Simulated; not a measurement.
# SnGe2Rh2, PBE: a self-consistent calculation at fixed positions

Program: an electronic-structure code (development build), plane waves with its own PAW datasets. The cell is disordered. It was generated, and needn't be a real material.

## Input

Lengths are in Å, energies in eV and positions fractional. Keys for the starting density, mixing and convergence are left out.

```yaml
crystal:
  lattice:
    - [4.762409, -1.163662, -0.116765]
    - [-0.437118, 4.78906, -0.283327]
    - [0.344315, -0.124704, 4.092797]
  atoms:
    - { symbol: Sn, position: [0.582887, 0.60401, 0.85087] }
    - { symbol: Ge, position: [0.221376, 0.892119, 0.96229] }
    - { symbol: Ge, position: [0.409382, 0.136913, 0.473718] }
    - { symbol: Rh, position: [0.10554, 0.551837, 0.4429] }
    - { symbol: Rh, position: [0.850366, 0.970043, 0.387636] }
kpoints:
  mp_grid: { grid: [4, 4, 5], shift: [0.0, 0.5, 0.0] }
magnetization:
  spin_polarized: false
scf:
  occupations: { method: fermi_dirac }
  lower_state_search: "off"
hamiltonian:
  pseudopotentials: { kind: paw }
  xc: pbe
basis:
  ecutwfc: 420
```

## Result

- Free energy: -27418.5855 eV per cell, -5483.7171 eV per atom (its zero depends on the PAW datasets)
- Energy extrapolated to zero smearing: -27418.5307 eV per cell
- Valence electrons: 76
- k-points at the start of the run: 40
- Spin: not polarised

Electrons near each atom are the smooth valence density's integral over a sphere (radii in Å: Sn 1.40, Ge 1.40, Rh 1.40). The spheres may overlap, only waves up to 11 Å⁻¹ are summed, and the values aren't ionic charges.

| Atom | Electrons |
|---|---|
| Sn 1 | 12.37 |
| Ge 2 | 13.28 |
| Ge 3 | 13.26 |
| Rh 4 | 16.24 |
| Rh 5 | 16.35 |

Long-wave Fourier components of the smooth valence density, as its integral over the cell times exp(-iG·r), in electrons:

| h k l | d, Å | Re | Im |
|---|---|---|---|
| 1 0 0 | 4.639 | 2.02 | -9.72 |
| 0 1 0 | 4.545 | 8.61 | 11.9 |
| 0 0 1 | 4.087 | -16.5 | -4.19 |
| 1 -1 0 | 3.933 | 0.23 | -6.19 |
| 0 1 -1 | 3.168 | 2.93 | 19.7 |
| 1 0 1 | 3.123 | -6.05 | -13.5 |
| 1 0 -1 | 3.014 | -8.67 | 8.94 |
| 1 -1 1 | 2.986 | 10.6 | -2.93 |
| 0 1 1 | 2.925 | -5.13 | 3.48 |
| 1 1 0 | 2.827 | -0.13 | 7.22 |
| 1 -1 -1 | 2.703 | -0.48 | -10.0 |
| 2 -1 0 | 2.398 | -23.1 | 28.4 |
| 1 -2 0 | 2.359 | 8.79 | -9.58 |
| 1 1 -1 | 2.356 | 3.12 | -27.5 |

This state isn't known to be the ground state.
